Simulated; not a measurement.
# Au4Yb4Sb4, PBE: a self-consistent calculation at fixed positions

Program: an electronic-structure code (development build), plane waves with its own PAW datasets. The cell matches entry 1510288 of the Crystallography Open Database, at 1.020 times its volume per atom.

## Input

Lengths are in Å, energies in eV and positions fractional. Keys for the starting density, mixing and convergence are left out.

```yaml
crystal:
  lattice:
    - [2.33413578, 4.04284558, 0.0]
    - [7.00240734, -4.04284558, 0.0]
    - [0.0, 0.0, 7.78035193]
  atoms:
    - { symbol: Au, position: [0.0, 0.3333, 0.0462] }
    - { symbol: Au, position: [0.5, 0.8333, 0.0462] }
    - { symbol: Au, position: [0.49995, 0.16665, 0.5462] }
    - { symbol: Au, position: [0.99995, 0.66665, 0.5462] }
    - { symbol: Yb, position: [0.0, 0.0, 0.25] }
    - { symbol: Yb, position: [0.5, 0.5, 0.25] }
    - { symbol: Yb, position: [0.0, 0.0, 0.75] }
    - { symbol: Yb, position: [0.5, 0.5, 0.75] }
    - { symbol: Sb, position: [0.0, 0.3333, 0.4733] }
    - { symbol: Sb, position: [0.5, 0.8333, 0.4733] }
    - { symbol: Sb, position: [0.49995, 0.16665, 0.9733] }
    - { symbol: Sb, position: [0.99995, 0.66665, 0.9733] }
kpoints:
  mp_grid: { grid: [4, 3, 3], shift: [0.5, 0.5, 0.0] }
magnetization:
  spin_polarized: false
scf:
  occupations: { method: fermi_dirac, width: 0.082 }
hamiltonian:
  pseudopotentials: { kind: paw }
  xc: pbe
basis:
  ecutwfc: 420
```

## Result

- Free energy: -133724.6920 eV per cell, -11143.7243 eV per atom (its zero depends on the PAW datasets)
- Energy extrapolated to zero smearing: -133724.6261 eV per cell
- Valence electrons: 232
- k-points at the start of the run: 18
- Spin: not polarised

Electrons near each atom are the smooth valence density's integral over a sphere (radii in Å: Au 1.40, Yb 1.40, Sb 1.40). The spheres may overlap, only waves up to 11 Å⁻¹ are summed, and the values aren't ionic charges.

| Atom | Electrons |
|---|---|
| Au 1 | 17.92 |
| Au 2 | 17.92 |
| Au 3 | 17.92 |
| Au 4 | 17.92 |
| Yb 5 | 22.04 |
| Yb 6 | 22.04 |
| Yb 7 | 22.04 |
| Yb 8 | 22.04 |
| Sb 9 | 13.23 |
| Sb 10 | 13.23 |
| Sb 11 | 13.23 |
| Sb 12 | 13.23 |

Long-wave Fourier components of the smooth valence density, as its integral over the cell times exp(-iG·r), in electrons:

| h k l | d, Å | Re | Im |
|---|---|---|---|
| 1 -1 0 | 4.043 | 25.2 | 0.00 |
| 1 1 0 | 4.043 | 25.2 | -0.02 |
| 0 2 0 | 4.043 | 25.2 | -0.02 |
| 0 0 2 | 3.890 | 12.5 | -16.9 |
| 1 -1 1 | 3.587 | 19.3 | 9.89 |
| 1 -1 -1 | 3.587 | -19.3 | 9.89 |
| 1 1 1 | 3.587 | -19.3 | -9.90 |
| 1 1 -1 | 3.587 | 19.3 | -9.89 |
| 0 2 1 | 3.587 | 19.3 | 9.91 |
| 0 2 -1 | 3.587 | -19.3 | 9.89 |
| 1 -1 2 | 2.803 | -97.3 | 6.45 |
| 1 -1 -2 | 2.803 | -97.3 | -6.45 |
| 0 2 2 | 2.803 | -97.3 | 6.45 |
| 0 2 -2 | 2.803 | -97.3 | -6.47 |

This state isn't known to be the ground state.
